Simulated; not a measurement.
# Y2Cr2F8, r2SCAN: a self-consistent calculation at fixed positions

Program: an electronic-structure code (development build), plane waves with its own PAW datasets. The cell is a known structure type with other elements put in, at an estimated volume. It was generated, and needn't be a real material.

## Input

Lengths are in Å, energies in eV and positions fractional. Keys for the starting density, mixing and convergence are left out.

```yaml
crystal:
  lattice:
    - [-3.707549, 3.707549, 3.258702]
    - [3.707549, -3.707549, 3.258702]
    - [3.707549, 3.707549, -3.258702]
  atoms:
    - { symbol: "Y", position: [0.0, 0.0, 0.0] }
    - { symbol: "Y", position: [0.75, 0.25, 0.5] }
    - { symbol: Cr, position: [0.5, 0.5, 0.0] }
    - { symbol: Cr, position: [0.25, 0.75, 0.5] }
    - { symbol: F, position: [0.514, 0.332, 0.182] }
    - { symbol: F, position: [0.082, 0.4, 0.318] }
    - { symbol: F, position: [0.15, 0.332, 0.818] }
    - { symbol: F, position: [0.082, 0.764, 0.682] }
    - { symbol: F, position: [0.236, 0.918, 0.318] }
    - { symbol: F, position: [0.668, 0.486, 0.818] }
    - { symbol: F, position: [0.6, 0.918, 0.682] }
    - { symbol: F, position: [0.668, 0.85, 0.182] }
kpoints:
  mp_grid: { grid: [4, 4, 4], shift: [0.0, 0.0, 0.0] }
magnetization:
  spin_polarized: false
scf:
  occupations: { method: gaussian, width: 0.0125 }
  lower_state_search: "off"
hamiltonian:
  pseudopotentials: { kind: paw }
  xc: r2scan
total_charge: 2
basis:
  ecutwfc: 500
```

## Result

- Free energy: -20985.8921 eV per cell, -1748.8243 eV per atom (its zero depends on the PAW datasets)
- Energy extrapolated to zero smearing: -20985.8921 eV per cell
- Valence electrons: 104
- k-points at the start of the run: 13
- Spin: not polarised

Electrons near each atom are the smooth valence density's integral over a sphere (radii in Å: Y 1.40, Cr 1.40, F 0.96). The spheres may overlap, only waves up to 11 Å⁻¹ are summed, and the values aren't ionic charges.

| Atom | Electrons |
|---|---|
| Y 1 | 8.48 |
| Y 2 | 8.48 |
| Cr 3 | 15.59 |
| Cr 4 | 15.59 |
| F 5 | 6.80 |
| F 6 | 6.80 |
| F 7 | 6.80 |
| F 8 | 6.80 |
| F 9 | 6.80 |
| F 10 | 6.80 |
| F 11 | 6.80 |
| F 12 | 6.80 |

Long-wave Fourier components of the smooth valence density, as its integral over the cell times exp(-iG·r), in electrons:

| h k l | d, Å | Re | Im |
|---|---|---|---|
| 1 0 0 | 4.895 | -6.41 | -6.41 |
| 0 1 0 | 4.895 | -6.41 | 6.41 |
| 0 1 -1 | 4.895 | -6.41 | -6.41 |
| 1 0 -1 | 4.895 | -6.41 | 6.41 |
| 1 -1 1 | 3.708 | 41.7 | 0.00 |
| 1 -1 -1 | 3.708 | 41.7 | 0.00 |
| 0 1 1 | 2.955 | -13.1 | -13.1 |
| 0 1 -2 | 2.955 | -13.1 | 13.1 |
| 1 0 1 | 2.955 | -13.1 | 13.1 |
| 1 0 -2 | 2.955 | -13.1 | -13.1 |
| 1 -2 0 | 2.955 | -13.1 | 13.1 |
| 1 -2 1 | 2.955 | -13.1 | -13.1 |
| 2 -1 0 | 2.955 | -13.1 | 13.1 |
| 2 -1 -1 | 2.955 | -13.1 | -13.1 |

This state isn't known to be the ground state.
